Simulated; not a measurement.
# CdK4P2, a composed functional: a self-consistent calculation at fixed positions

Program: an electronic-structure code (development build), plane waves with its own PAW datasets. The cell is a known structure type with other elements put in, then strained and with its atoms displaced. It was generated, and needn't be a real material.

## Input

Lengths are in Å, energies in eV and positions fractional. Keys for the starting density, mixing and convergence are left out.

```yaml
crystal:
  lattice:
    - [3.001621, 5.582359, -0.088986]
    - [-3.236438, 5.71793, -0.007633]
    - [-3.286972, 1.862843, 10.563965]
  atoms:
    - { symbol: Cd, position: [0.021895, 0.036688, 0.014316] }
    - { symbol: K, position: [0.378299, 0.220319, 0.178827] }
    - { symbol: K, position: [0.624555, 0.796469, 0.831558] }
    - { symbol: P, position: [0.101064, 0.772519, 0.259118] }
    - { symbol: P, position: [0.891923, 0.233241, 0.721989] }
    - { symbol: K, position: [0.20133, 0.592336, 0.641825] }
    - { symbol: K, position: [0.790599, 0.393735, 0.399975] }
kpoints:
  mp_grid: { grid: [4, 4, 2], shift: [0.0, 0.0, 0.0] }
magnetization:
  spin_polarized: false
scf:
  occupations: { method: fermi_dirac, width: 0.0552 }
  lower_state_search: "off"
hamiltonian:
  pseudopotentials: { kind: paw }
  xc: { exchange: { b88: 0.17, rpw86: 0.83 }, correlation: lyp }
basis:
  ecutwfc: 420
```

## Result

- Free energy: -16050.3098 eV per cell, -2292.9014 eV per atom (its zero depends on the PAW datasets)
- Energy extrapolated to zero smearing: -16050.3029 eV per cell
- Valence electrons: 66
- k-points at the start of the run: 20
- Spin: not polarised

Electrons near each atom are the smooth valence density's integral over a sphere (radii in Å: Cd 1.40, K 1.40, P 1.39). The spheres may overlap, only waves up to 11 Å⁻¹ are summed, and the values aren't ionic charges.

| Atom | Electrons |
|---|---|
| Cd 1 | 18.61 |
| K 2 | 7.79 |
| K 3 | 7.78 |
| P 4 | 4.09 |
| P 5 | 4.04 |
| K 6 | 7.78 |
| K 7 | 7.78 |

Long-wave Fourier components of the smooth valence density, as its integral over the cell times exp(-iG·r), in electrons:

| h k l | d, Å | Re | Im |
|---|---|---|---|
| 0 0 1 | 10.536 | 13.7 | -0.44 |
| 1 1 0 | 5.575 | 14.8 | -5.26 |
| 0 1 1 | 5.487 | 16.3 | -4.52 |
| 1 1 1 | 5.287 | 8.90 | -6.66 |
| 0 0 2 | 5.268 | 1.82 | -3.72 |
| 1 0 0 | 5.258 | 17.1 | -2.03 |
| 0 1 0 | 5.220 | 9.69 | -4.62 |
| 1 0 -1 | 5.124 | 13.2 | -2.76 |
| 1 1 -1 | 4.633 | 4.25 | -2.83 |
| 0 1 2 | 4.577 | 7.54 | -6.90 |
| 1 0 1 | 4.374 | 4.93 | -4.13 |
| 1 1 2 | 4.174 | 31.9 | -12.7 |
| 1 0 -2 | 4.151 | 34.6 | 5.39 |
| 0 1 -1 | 4.145 | 34.2 | 0.14 |

This state isn't known to be the ground state.
